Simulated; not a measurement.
# Ge3Zn3Hf3, PBE: a self-consistent calculation at fixed positions

Program: an electronic-structure code (development build), plane waves with its own PAW datasets. The cell is a known structure type with other elements put in, then strained and with its atoms displaced. It was generated, and needn't be a real material.

## Input

Lengths are in Å, energies in eV and positions fractional. Keys for the starting density, mixing and convergence are left out.

```yaml
crystal:
  lattice:
    - [2.168317, 3.763508, -0.020097]
    - [-2.196233, 3.779626, -0.025058]
    - [0.010863, -0.057079, 9.586697]
  atoms:
    - { symbol: Ge, position: [0.99782, 0.995074, 0.992883] }
    - { symbol: Zn, position: [0.000452, 0.019558, 0.280947] }
    - { symbol: Zn, position: [0.011448, 0.991897, 0.713546] }
    - { symbol: Hf, position: [0.321777, 0.318062, 0.503457] }
    - { symbol: Zn, position: [0.654052, 0.666958, 0.997548] }
    - { symbol: Hf, position: [0.310324, 0.349802, 0.160583] }
    - { symbol: Hf, position: [0.352725, 0.323952, 0.842677] }
    - { symbol: Ge, position: [0.669107, 0.684363, 0.34981] }
    - { symbol: Ge, position: [0.684875, 0.652584, 0.63768] }
kpoints:
  mp_grid: { grid: [5, 5, 2], shift: [0.0, 0.0, 0.5] }
magnetization:
  spin_polarized: false
scf:
  occupations: { method: fermi_dirac }
  lower_state_search: "off"
hamiltonian:
  pseudopotentials: { kind: paw }
  xc: pbe
basis:
  ecutwfc: 420
```

## Result

- Free energy: -70007.2660 eV per cell, -7778.5851 eV per atom (its zero depends on the PAW datasets)
- Energy extrapolated to zero smearing: -70007.1849 eV per cell
- Valence electrons: 156
- k-points at the start of the run: 25
- Spin: not polarised

Electrons near each atom are the smooth valence density's integral over a sphere (radii in Å: Ge 1.40, Zn 1.40, Hf 1.40). The spheres may overlap, only waves up to 11 Å⁻¹ are summed, and the values aren't ionic charges.

| Atom | Electrons |
|---|---|
| Ge 1 | 13.24 |
| Zn 2 | 11.55 |
| Zn 3 | 11.54 |
| Hf 4 | 23.92 |
| Zn 5 | 11.61 |
| Hf 6 | 23.96 |
| Hf 7 | 23.99 |
| Ge 8 | 13.11 |
| Ge 9 | 13.11 |

Long-wave Fourier components of the smooth valence density, as its integral over the cell times exp(-iG·r), in electrons:

| h k l | d, Å | Re | Im |
|---|---|---|---|
| 0 0 1 | 9.586 | 5.56 | 0.31 |
| 0 0 2 | 4.793 | 1.56 | -0.29 |
| 0 1 0 | 3.790 | -14.4 | -25.1 |
| 1 1 0 | 3.771 | -18.7 | 22.4 |
| 1 0 0 | 3.766 | -13.1 | -25.3 |
| 0 1 -1 | 3.534 | 4.62 | -4.52 |
| 1 1 -1 | 3.524 | 13.9 | 3.86 |
| 0 1 1 | 3.515 | 6.85 | -1.78 |
| 1 0 -1 | 3.510 | 6.73 | -1.94 |
| 1 0 1 | 3.500 | 4.08 | -7.04 |
| 1 1 1 | 3.495 | 10.3 | 9.20 |
| 0 0 3 | 3.195 | -6.52 | 6.74 |
| 0 1 -2 | 2.984 | -8.09 | -3.77 |
| 1 1 -2 | 2.981 | -9.87 | -2.84 |

This state isn't known to be the ground state.
